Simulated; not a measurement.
# Os2Si2La, r2SCAN: a self-consistent calculation at fixed positions

Program: an electronic-structure code (development build), plane waves with its own PAW datasets. The cell is a known structure type with other elements put in, at an estimated volume. It was generated, and needn't be a real material.

## Input

Lengths are in Å, energies in eV and positions fractional. Keys for the starting density, mixing and convergence are left out.

```yaml
crystal:
  lattice:
    - [0.0, 4.174349, 0.0]
    - [4.174349, 0.0, 0.0]
    - [2.087175, 2.087175, -4.936075]
  atoms:
    - { symbol: Os, position: [0.75, 0.25, 0.5] }
    - { symbol: Os, position: [0.25, 0.75, 0.5] }
    - { symbol: Si, position: [0.375, 0.375, 0.25] }
    - { symbol: Si, position: [0.625, 0.625, 0.75] }
    - { symbol: La, position: [0.0, 0.0, 0.0] }
kpoints:
  mp_grid: { grid: [5, 5, 4], shift: [0.5, 0.5, 0.0] }
magnetization:
  spin_polarized: false
scf:
  occupations: { method: fermi_dirac, width: 0.034 }
  lower_state_search: "off"
hamiltonian:
  pseudopotentials: { kind: paw }
  xc: r2scan
basis:
  ecutwfc: 500
```

## Result

- Free energy: -30341.6712 eV per cell, -6068.3342 eV per atom (its zero depends on the PAW datasets)
- Energy extrapolated to zero smearing: -30341.6665 eV per cell
- Valence electrons: 51
- k-points at the start of the run: 33
- Spin: not polarised

Electrons near each atom are the smooth valence density's integral over a sphere (radii in Å: Os 1.40, Si 1.40, La 1.40). The spheres may overlap, only waves up to 11 Å⁻¹ are summed, and the values aren't ionic charges.

| Atom | Electrons |
|---|---|
| Os 1 | 15.12 |
| Os 2 | 15.12 |
| Si 3 | 4.05 |
| Si 4 | 4.05 |
| La 5 | 8.29 |

Long-wave Fourier components of the smooth valence density, as its integral over the cell times exp(-iG·r), in electrons:

| h k l | d, Å | Re | Im |
|---|---|---|---|
| 0 0 1 | 4.936 | -18.5 | 0.00 |
| 0 1 0 | 3.845 | 3.10 | 0.00 |
| 0 1 1 | 3.845 | 3.10 | 0.00 |
| 1 0 0 | 3.845 | 3.10 | 0.00 |
| 1 0 1 | 3.845 | 3.10 | 0.00 |
| 1 1 1 | 2.952 | -12.0 | 0.00 |
| 1 -1 0 | 2.952 | -12.0 | 0.00 |
| 0 1 -1 | 2.584 | 3.89 | 0.00 |
| 1 0 -1 | 2.584 | 3.89 | 0.00 |
| 0 1 2 | 2.584 | 3.89 | 0.00 |
| 1 0 2 | 2.584 | 3.89 | 0.00 |
| 1 1 2 | 2.533 | 17.7 | 0.00 |
| 1 -1 1 | 2.533 | 17.7 | 0.00 |
| 1 -1 -1 | 2.533 | 17.7 | 0.00 |

This state isn't known to be the ground state.
